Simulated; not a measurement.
# EuReO6Ba2, PBE: a self-consistent calculation at fixed positions

Program: an electronic-structure code (development build), plane waves with its own PAW datasets. The cell is strained, with displaced atoms. It was generated, and needn't be a real material.

## Input

Lengths are in Å, energies in eV and positions fractional. Keys for the starting density, mixing and convergence are left out.

```yaml
crystal:
  lattice:
    - [-0.003246, 4.217162, 4.285819]
    - [4.219937, -0.024398, 4.306971]
    - [4.26692, 4.285297, -0.071381]
  atoms:
    - { symbol: Eu, position: [0.507192, 0.49781, 0.504248] }
    - { symbol: Re, position: [0.009928, 0.005035, 0.990051] }
    - { symbol: O, position: [0.747107, 0.245751, 0.253236] }
    - { symbol: O, position: [0.253774, 0.749701, 0.25107] }
    - { symbol: O, position: [0.249642, 0.748565, 0.754602] }
    - { symbol: O, position: [0.744522, 0.255457, 0.749631] }
    - { symbol: O, position: [0.245607, 0.25075, 0.752858] }
    - { symbol: O, position: [0.753182, 0.756506, 0.24842] }
    - { symbol: Ba, position: [0.253412, 0.25348, 0.251326] }
    - { symbol: Ba, position: [0.758858, 0.75147, 0.740233] }
kpoints:
  mp_grid: { grid: [4, 4, 4], shift: [0.0, 0.0, 0.5] }
magnetization:
  spin_polarized: false
scf:
  occupations: { method: fermi_dirac }
  lower_state_search: "off"
hamiltonian:
  pseudopotentials: { kind: paw }
  xc: pbe
basis:
  ecutwfc: 420
```

## Result

- Free energy: -34940.9194 eV per cell, -3494.0919 eV per atom (its zero depends on the PAW datasets)
- Energy extrapolated to zero smearing: -34940.5555 eV per cell
- Valence electrons: 88
- k-points at the start of the run: 32
- Spin: not polarised

Electrons near each atom are the smooth valence density's integral over a sphere (radii in Å: Eu 1.40, Re 1.40, O 0.95, Ba 1.40). The spheres may overlap, only waves up to 11 Å⁻¹ are summed, and the values aren't ionic charges.

| Atom | Electrons |
|---|---|
| Eu 1 | 15.35 |
| Re 2 | 13.45 |
| O 3 | 5.63 |
| O 4 | 5.62 |
| O 5 | 5.65 |
| O 6 | 5.65 |
| O 7 | 5.63 |
| O 8 | 5.61 |
| Ba 9 | 7.34 |
| Ba 10 | 7.34 |

Long-wave Fourier components of the smooth valence density, as the integral over the cell of the density times exp(-iG·r), in electrons:

| h k l | d, Å | Re | Im |
|---|---|---|---|
| 0 0 1 | 5.013 | -2.06 | 1.02 |
| 0 1 0 | 4.940 | -1.73 | -0.52 |
| 1 0 0 | 4.908 | -1.69 | -0.10 |
| 1 1 1 | 4.904 | -1.05 | 0.39 |
| 1 1 0 | 4.331 | 22.5 | -0.40 |
| 1 0 1 | 4.263 | 22.4 | -0.94 |
| 0 1 1 | 4.245 | 22.4 | -0.36 |
| 0 1 -1 | 3.071 | 16.0 | 0.01 |
| 1 0 -1 | 3.049 | 15.8 | -1.99 |
| 1 1 2 | 3.023 | 15.6 | -0.49 |
| 1 2 1 | 3.014 | 15.6 | -1.28 |
| 2 1 1 | 3.006 | 15.4 | -1.84 |
| 1 -1 0 | 2.993 | 15.4 | -0.86 |
| 1 1 -1 | 2.630 | -1.84 | -1.09 |

This state isn't known to be the ground state. Spin polarisation was switched off, and a magnetic state may lie much lower.
